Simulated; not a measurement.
# B2Np, PBE: a self-consistent calculation at fixed positions

Program: an electronic-structure code (development build), plane waves with its own PAW datasets. The cell matches entry 4027827 of the Crystallography Open Database, at 1.018 times its volume per atom.

## Input

Lengths are in Å, energies in eV and positions fractional. Keys for the starting density, mixing and convergence are left out.

```yaml
crystal:
  lattice:
    - [1.591848, 2.757161, 0.0]
    - [-1.591848, 2.757161, 0.0]
    - [0.0, 0.0, 3.99848]
  atoms:
    - { symbol: B, position: [0.3333, 0.3334, 0.5] }
    - { symbol: B, position: [0.6666, 0.6667, 0.5] }
    - { symbol: Np, position: [0.0, 0.0, 0.0] }
kpoints:
  mp_grid: { grid: [6, 6, 5], shift: [0.0, 0.0, 0.0] }
magnetization:
  spin_polarized: false
scf:
  occupations: { method: fermi_dirac, width: 0.0372 }
  lower_state_search: "off"
hamiltonian:
  pseudopotentials: { kind: paw }
  xc: pbe
basis:
  ecutwfc: 420
```

## Result

- Free energy: -14877.4549 eV per cell, -4959.1516 eV per atom (its zero depends on the PAW datasets)
- Energy extrapolated to zero smearing: -14877.4410 eV per cell
- Valence electrons: 21
- k-points at the start of the run: 39
- Spin: not polarised

Electrons near each atom are the smooth valence density's integral over a sphere (radii in Å: B 1.15, Np 1.40). The spheres may overlap, only waves up to 11 Å⁻¹ are summed, and the values aren't ionic charges.

| Atom | Electrons |
|---|---|
| B 1 | 3.12 |
| B 2 | 3.12 |
| Np 3 | 12.32 |

Long-wave Fourier components of the smooth valence density, as the integral over the cell of the density times exp(-iG·r), in electrons:

| h k l | d, Å | Re | Im |
|---|---|---|---|
| 0 0 1 | 3.998 | 5.20 | 0.00 |
| 0 1 0 | 2.757 | 4.36 | 0.00 |
| 1 0 0 | 2.757 | 4.36 | 0.00 |
| 1 1 0 | 2.757 | 4.36 | 0.00 |
| 0 1 1 | 2.270 | 4.56 | 0.00 |
| 0 1 -1 | 2.270 | 4.56 | 0.00 |
| 1 0 1 | 2.270 | 4.56 | 0.00 |
| 1 0 -1 | 2.270 | 4.56 | 0.00 |
| 1 1 1 | 2.270 | 4.56 | 0.00 |
| 1 1 -1 | 2.270 | 4.56 | 0.00 |
| 0 0 2 | 1.999 | 3.76 | 0.00 |
| 0 1 2 | 1.619 | 1.13 | 0.00 |
| 0 1 -2 | 1.619 | 1.13 | 0.00 |
| 1 0 2 | 1.619 | 1.13 | 0.00 |

This state isn't known to be the ground state.
